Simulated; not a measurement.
# As8V2P2, r2SCAN with spin-orbit coupling: a self-consistent calculation at fixed positions

Program: an electronic-structure code (development build), plane waves with its own PAW datasets. The cell is a known structure type with other elements put in, at an estimated volume. It was generated, and needn't be a real material.

## Input

Lengths are in Å, energies in eV and positions fractional. Keys for the starting density, mixing and convergence are left out.

```yaml
crystal:
  lattice:
    - [3.252237, 4.832602, 0.0]
    - [3.252237, -4.832602, 0.0]
    - [0.0, 0.0, -7.813798]
  atoms:
    - { symbol: As, position: [0.2449, 0.7551, 0.9511] }
    - { symbol: As, position: [0.7551, 0.2449, 0.4511] }
    - { symbol: As, position: [0.7551, 0.2449, 0.0489] }
    - { symbol: As, position: [0.2449, 0.7551, 0.5489] }
    - { symbol: V, position: [0.0, 0.0, 0.0] }
    - { symbol: V, position: [0.0, 0.0, 0.5] }
    - { symbol: As, position: [0.7118, 0.7756, 0.75] }
    - { symbol: As, position: [0.2882, 0.2244, 0.25] }
    - { symbol: As, position: [0.7756, 0.7118, 0.25] }
    - { symbol: As, position: [0.2244, 0.2882, 0.75] }
    - { symbol: P, position: [0.351, 0.649, 0.75] }
    - { symbol: P, position: [0.649, 0.351, 0.25] }
kpoints:
  mp_grid: { grid: [4, 4, 3], shift: [0.0, 0.0, 0.0] }
magnetization:
  noncollinear: true
  spin_orbit: true
scf:
  occupations: { method: fermi_dirac }
hamiltonian:
  pseudopotentials: { kind: paw_fr }
  xc: r2scan
basis:
  ecutwfc: 500
```

## Result

- Free energy: -46227.7923 eV per cell, -3852.3160 eV per atom (its zero depends on the PAW datasets)
- Energy extrapolated to zero smearing: -46227.6432 eV per cell
- Valence electrons: 156
- k-points at the start of the run: 14
- Spin: spinor wavefunctions, with every site's spin moment under 0.01 μB

Electrons near each atom are the smooth valence density's integral over a sphere (radii in Å: As 1.40, V 1.40, P 1.39). The spheres may overlap, only waves up to 11 Å⁻¹ are summed, and the values aren't ionic charges.

| Atom | Electrons |
|---|---|
| As 1 | 14.56 |
| As 2 | 14.56 |
| As 3 | 14.56 |
| As 4 | 14.56 |
| V 5 | 12.22 |
| V 6 | 12.22 |
| As 7 | 14.50 |
| As 8 | 14.50 |
| As 9 | 14.50 |
| As 10 | 14.50 |
| P 11 | 7.33 |
| P 12 | 7.33 |

Long-wave Fourier components of the smooth valence density, as its integral over the cell times exp(-iG·r), in electrons:

| h k l | d, Å | Re | Im |
|---|---|---|---|
| 0 1 0 | 5.396 | 17.5 | 0.00 |
| 1 0 0 | 5.396 | 17.5 | 0.00 |
| 1 -1 0 | 4.833 | 15.4 | 0.00 |
| 0 1 1 | 4.440 | -20.1 | 0.00 |
| 0 1 -1 | 4.440 | 20.1 | 0.00 |
| 1 0 1 | 4.440 | 20.1 | 0.00 |
| 1 0 -1 | 4.440 | -20.1 | 0.00 |
| 1 -1 1 | 4.110 | -22.9 | 0.00 |
| 1 -1 -1 | 4.110 | 22.9 | 0.00 |
| 0 0 2 | 3.907 | 5.59 | 0.00 |
| 1 1 0 | 3.252 | 21.9 | 0.00 |
| 0 1 2 | 3.165 | 22.3 | 0.00 |
| 0 1 -2 | 3.165 | 22.3 | 0.00 |
| 1 0 2 | 3.165 | 22.3 | 0.00 |

A later search on this cell and these settings reached a lower state, so the state above isn't the ground state.
